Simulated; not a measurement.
# RhO3Ba, r2SCAN: a self-consistent calculation at fixed positions

Program: an electronic-structure code (development build), plane waves with its own PAW datasets. The cell is a known structure type with other elements put in, at an estimated volume. It was generated, and needn't be a real material.

## Input

Lengths are in Å, energies in eV and positions fractional. Keys for the starting density, mixing and convergence are left out.

```yaml
crystal:
  lattice:
    - [3.84228214, 0.0, 0.0]
    - [0.0, 3.84228214, 0.0]
    - [0.0, 0.0, 3.84228214]
  atoms:
    - { symbol: Rh, position: [0.0, 0.0, 0.0], spin: 1.0 }
    - { symbol: O, position: [0.5, 0.0, 0.0] }
    - { symbol: O, position: [0.0, 0.5, 0.0] }
    - { symbol: O, position: [0.0, 0.0, 0.5] }
    - { symbol: Ba, position: [0.5, 0.5, 0.5] }
kpoints:
  mp_grid: { grid: [5, 5, 5], shift: [0.5, 0.5, 0.5] }
magnetization:
  spin_polarized: true
scf:
  occupations: { method: fermi_dirac, width: 0.0346 }
hamiltonian:
  pseudopotentials: { kind: paw }
  xc: r2scan
basis:
  ecutwfc: 500
```

## Result

- Free energy: -14085.8210 eV per cell, -2817.1642 eV per atom (its zero depends on the PAW datasets)
- Energy extrapolated to zero smearing: -14085.8135 eV per cell
- Valence electrons: 45
- k-points at the start of the run: 10
- Spin: collinear
- Total spin moment of the cell: about 0.2 μB

Electrons near each atom are the smooth valence density's integral over a sphere (radii in Å: Rh 1.40, O 0.95, Ba 1.40). The spheres may overlap, only waves up to 11 Å⁻¹ are summed, and the values aren't ionic charges. The spin moments are the program's own, from other spheres that don't overlap.

| Atom | Electrons | Spin moment, μB |
|---|---|---|
| Rh 1 | 17.38 | 0.09 |
| O 2 | 5.83 | 0.02 |
| O 3 | 5.83 | 0.02 |
| O 4 | 5.83 | 0.02 |
| Ba 5 | 7.52 | 0.00 |

Long-wave Fourier components of the smooth valence density, as its integral over the cell times exp(-iG·r), in electrons:

| h k l | d, Å | Re | Im |
|---|---|---|---|
| 0 0 1 | 3.842 | 12.4 | 0.00 |
| 0 1 0 | 3.842 | 12.4 | 0.00 |
| 1 0 0 | 3.842 | 12.4 | 0.00 |
| 0 1 1 | 2.717 | 8.18 | 0.00 |
| 0 1 -1 | 2.717 | 8.18 | 0.00 |
| 1 0 1 | 2.717 | 8.18 | 0.00 |
| 1 0 -1 | 2.717 | 8.18 | 0.00 |
| 1 1 0 | 2.717 | 8.18 | 0.00 |
| 1 -1 0 | 2.717 | 8.18 | 0.00 |
| 1 1 1 | 2.218 | -4.24 | 0.00 |
| 1 1 -1 | 2.218 | -4.24 | 0.00 |
| 1 -1 1 | 2.218 | -4.24 | 0.00 |
| 1 -1 -1 | 2.218 | -4.24 | 0.00 |
| 0 0 2 | 1.921 | 15.5 | 0.00 |

This state isn't known to be the ground state.
